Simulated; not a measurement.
# Na2F2, a composed functional: a self-consistent calculation at fixed positions

Program: an electronic-structure code (development build), plane waves with its own PAW datasets. The cell is a known structure type with other elements put in, at an estimated volume, with no exact symmetry. It was generated, and needn't be a real material.

## Input

Lengths are in Å, energies in eV and positions fractional. Keys for the starting density, mixing and convergence are left out.

```yaml
crystal:
  lattice:
    - [-2.29337716, 4.57591206, 2.26753286]
    - [2.31734468, -0.00308226, 2.29766491]
    - [2.30579254, 2.28992929, 0.00846988]
  atoms:
    - { symbol: Na, position: [0.003795, 0.948241, 0.011112] }
    - { symbol: Na, position: [0.494209, 0.469956, 0.032881] }
    - { symbol: F, position: [0.244263, 0.736751, 0.506019] }
    - { symbol: F, position: [0.764983, 0.223981, 0.482115] }
kpoints:
  mp_grid: { grid: [4, 6, 7], shift: [0.0, 0.0, 0.5] }
magnetization:
  spin_polarized: false
scf:
  occupations: { method: fermi_dirac }
  lower_state_search: "off"
hamiltonian:
  pseudopotentials: { kind: paw }
  xc: { exchange: r2scan, correlation: pbesol }
basis:
  ecutwfc: 500
```

## Result

- Free energy: -4609.4926 eV per cell, -1152.3731 eV per atom (its zero depends on the PAW datasets)
- Energy extrapolated to zero smearing: -4609.4926 eV per cell
- Valence electrons: 32
- k-points at the start of the run: 86
- Spin: not polarised

Electrons near each atom are the smooth valence density's integral over a sphere (radii in Å: Na 1.40, F 0.96). The spheres may overlap, only waves up to 11 Å⁻¹ are summed, and the values aren't ionic charges.

| Atom | Electrons |
|---|---|
| Na 1 | 8.54 |
| Na 2 | 8.43 |
| F 3 | 6.78 |
| F 4 | 6.77 |

Long-wave Fourier components of the smooth valence density, as its integral over the cell times exp(-iG·r), in electrons:

| h k l | d, Å | Re | Im |
|---|---|---|---|
| 1 0 0 | 5.274 | 0.89 | -0.49 |
| 0 1 1 | 2.784 | -1.43 | 1.55 |
| 0 1 0 | 2.769 | 0.21 | 0.91 |
| 1 0 1 | 2.763 | 0.18 | 0.49 |
| 1 -1 0 | 2.660 | 2.00 | -1.57 |
| 1 1 1 | 2.655 | 2.22 | 0.21 |
| 0 0 1 | 2.642 | 2.18 | -2.13 |
| 2 0 0 | 2.637 | 2.38 | 0.76 |
| 1 -1 -1 | 2.305 | 20.5 | -3.03 |
| 2 0 1 | 2.290 | 20.9 | -1.66 |
| 1 1 0 | 2.286 | 20.5 | 3.91 |
| 2 -1 0 | 2.112 | -1.76 | -1.13 |
| 2 1 1 | 2.101 | -0.23 | 0.83 |
| 1 0 -1 | 2.097 | -1.02 | -1.00 |

This state isn't known to be the ground state.
